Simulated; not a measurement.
# TaF3, a composed functional: a self-consistent calculation at fixed positions

Program: an electronic-structure code (development build), plane waves with its own PAW datasets. The cell is strained, with displaced atoms. It was generated, and needn't be a real material.

## Input

Lengths are in Å, energies in eV and positions fractional. Keys for the starting density, mixing and convergence are left out.

```yaml
crystal:
  lattice:
    - [3.897158, 0.025879, 0.007926]
    - [0.025879, 3.923841, 0.032887]
    - [0.007926, 0.032887, 3.888806]
  atoms:
    - { symbol: Ta, position: [0.988648, 0.985019, 0.963077] }
    - { symbol: F, position: [0.507469, 0.00572, 0.020796] }
    - { symbol: F, position: [0.99761, 0.53943, 0.981844] }
    - { symbol: F, position: [0.918261, 0.04185, 0.499992] }
kpoints:
  mp_grid: { grid: [5, 5, 5], shift: [0.0, 0.5, 0.0] }
magnetization:
  spin_polarized: false
scf:
  occupations: { method: fermi_dirac, width: 0.0134 }
  lower_state_search: "off"
hamiltonian:
  pseudopotentials: { kind: paw }
  xc: { exchange: { rpbe: 0.1, slater: 0.9 }, correlation: lyp }
basis:
  ecutwfc: 420
```

## Result

- Free energy: -11984.0153 eV per cell, -2996.0038 eV per atom (its zero depends on the PAW datasets)
- Energy extrapolated to zero smearing: -11984.0144 eV per cell
- Valence electrons: 34
- k-points at the start of the run: 63
- Spin: not polarised

Electrons near each atom are the smooth valence density's integral over a sphere (radii in Å: Ta 1.40, F 0.96). The spheres may overlap, only waves up to 11 Å⁻¹ are summed, and the values aren't ionic charges.

| Atom | Electrons |
|---|---|
| Ta 1 | 12.57 |
| F 2 | 6.80 |
| F 3 | 6.86 |
| F 4 | 6.81 |

Long-wave Fourier components of the smooth valence density, as its integral over the cell times exp(-iG·r), in electrons:

| h k l | d, Å | Re | Im |
|---|---|---|---|
| 0 1 0 | 3.923 | 14.4 | 0.46 |
| 1 0 0 | 3.897 | 13.5 | 3.90 |
| 0 0 1 | 3.888 | 14.0 | 1.82 |
| 0 1 1 | 2.785 | 0.69 | 3.16 |
| 1 1 0 | 2.783 | 0.73 | 3.92 |
| 1 0 1 | 2.758 | 1.26 | 0.84 |
| 1 0 -1 | 2.747 | 1.34 | -4.42 |
| 1 -1 0 | 2.747 | -0.46 | 2.19 |
| 0 1 -1 | 2.739 | 1.24 | 2.83 |
| 1 1 1 | 2.279 | -9.00 | 2.17 |
| 1 -1 -1 | 2.253 | -7.66 | -5.44 |
| 1 1 -1 | 2.248 | -8.45 | -0.08 |
| 1 -1 1 | 2.234 | -7.27 | -3.18 |
| 0 2 0 | 1.962 | 14.0 | -3.46 |

This state isn't known to be the ground state.
